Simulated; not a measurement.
# Zn4Pd2O8, PBE: a self-consistent calculation at fixed positions

Program: an electronic-structure code (development build), plane waves with its own PAW datasets. The cell is strained, with displaced atoms. It was generated, and needn't be a real material.

## Input

Lengths are in Å, energies in eV and positions fractional. Keys for the starting density, mixing and convergence are left out.

```yaml
crystal:
  lattice:
    - [0.11392, 4.104233, 4.210727]
    - [4.366815, -0.058827, 4.383474]
    - [4.290496, 4.20066, 0.017492]
  atoms:
    - { symbol: Zn, position: [0.498763, 0.498849, 0.506965] }
    - { symbol: Zn, position: [0.000906, 0.502813, 0.505001] }
    - { symbol: Zn, position: [0.507444, 0.497027, 0.998813] }
    - { symbol: Zn, position: [0.512492, 0.991729, 0.499706] }
    - { symbol: Pd, position: [0.873979, 0.878729, 0.867096] }
    - { symbol: Pd, position: [0.134629, 0.134943, 0.117639] }
    - { symbol: O, position: [0.254026, 0.251096, 0.255389] }
    - { symbol: O, position: [0.240075, 0.74176, 0.750745] }
    - { symbol: O, position: [0.259207, 0.252991, 0.728867] }
    - { symbol: O, position: [0.744533, 0.257305, 0.738074] }
    - { symbol: O, position: [0.739463, 0.257763, 0.245691] }
    - { symbol: O, position: [0.760019, 0.745407, 0.752858] }
    - { symbol: O, position: [0.244164, 0.769559, 0.232353] }
    - { symbol: O, position: [0.734671, 0.748147, 0.257243] }
kpoints:
  mp_grid: { grid: [4, 4, 4], shift: [0.5, 0.0, 0.0] }
magnetization:
  spin_polarized: false
scf:
  occupations: { method: cold, width: 0.0563 }
  lower_state_search: "off"
hamiltonian:
  pseudopotentials: { kind: paw }
  xc: pbe
basis:
  ecutwfc: 420
```

## Result

- Free energy: -31748.3380 eV per cell, -2267.7384 eV per atom (its zero depends on the PAW datasets)
- Energy extrapolated to zero smearing: -31748.3364 eV per cell
- Valence electrons: 132
- k-points at the start of the run: 32
- Spin: not polarised

Electrons near each atom are the smooth valence density's integral over a sphere (radii in Å: Zn 1.40, Pd 1.40, O 0.95). The spheres may overlap, only waves up to 11 Å⁻¹ are summed, and the values aren't ionic charges.

| Atom | Electrons |
|---|---|
| Zn 1 | 11.66 |
| Zn 2 | 11.53 |
| Zn 3 | 11.53 |
| Zn 4 | 11.54 |
| Pd 5 | 18.45 |
| Pd 6 | 18.16 |
| O 7 | 5.69 |
| O 8 | 5.76 |
| O 9 | 5.69 |
| O 10 | 5.69 |
| O 11 | 5.69 |
| O 12 | 5.75 |
| O 13 | 5.66 |
| O 14 | 5.67 |

Long-wave Fourier components of the smooth valence density, as its integral over the cell times exp(-iG·r), in electrons:

| h k l | d, Å | Re | Im |
|---|---|---|---|
| 0 1 0 | 5.019 | -0.29 | -0.51 |
| 1 1 1 | 4.927 | -2.28 | -0.29 |
| 0 0 1 | 4.905 | -0.14 | 1.76 |
| 1 0 0 | 4.757 | -0.74 | 0.59 |
| 1 1 0 | 4.283 | -1.49 | 0.80 |
| 0 1 1 | 4.268 | -0.58 | -1.10 |
| 1 0 1 | 4.180 | -0.94 | 0.44 |
| 1 2 1 | 3.093 | -23.1 | 0.17 |
| 0 1 -1 | 3.048 | 23.0 | 0.20 |
| 1 1 2 | 3.002 | -22.6 | -2.24 |
| 1 -1 0 | 2.971 | 22.7 | -1.12 |
| 1 0 -1 | 2.958 | 22.5 | -2.62 |
| 2 1 1 | 2.938 | -22.3 | 0.79 |
| 1 2 0 | 2.633 | -30.2 | 0.97 |

This state isn't known to be the ground state.
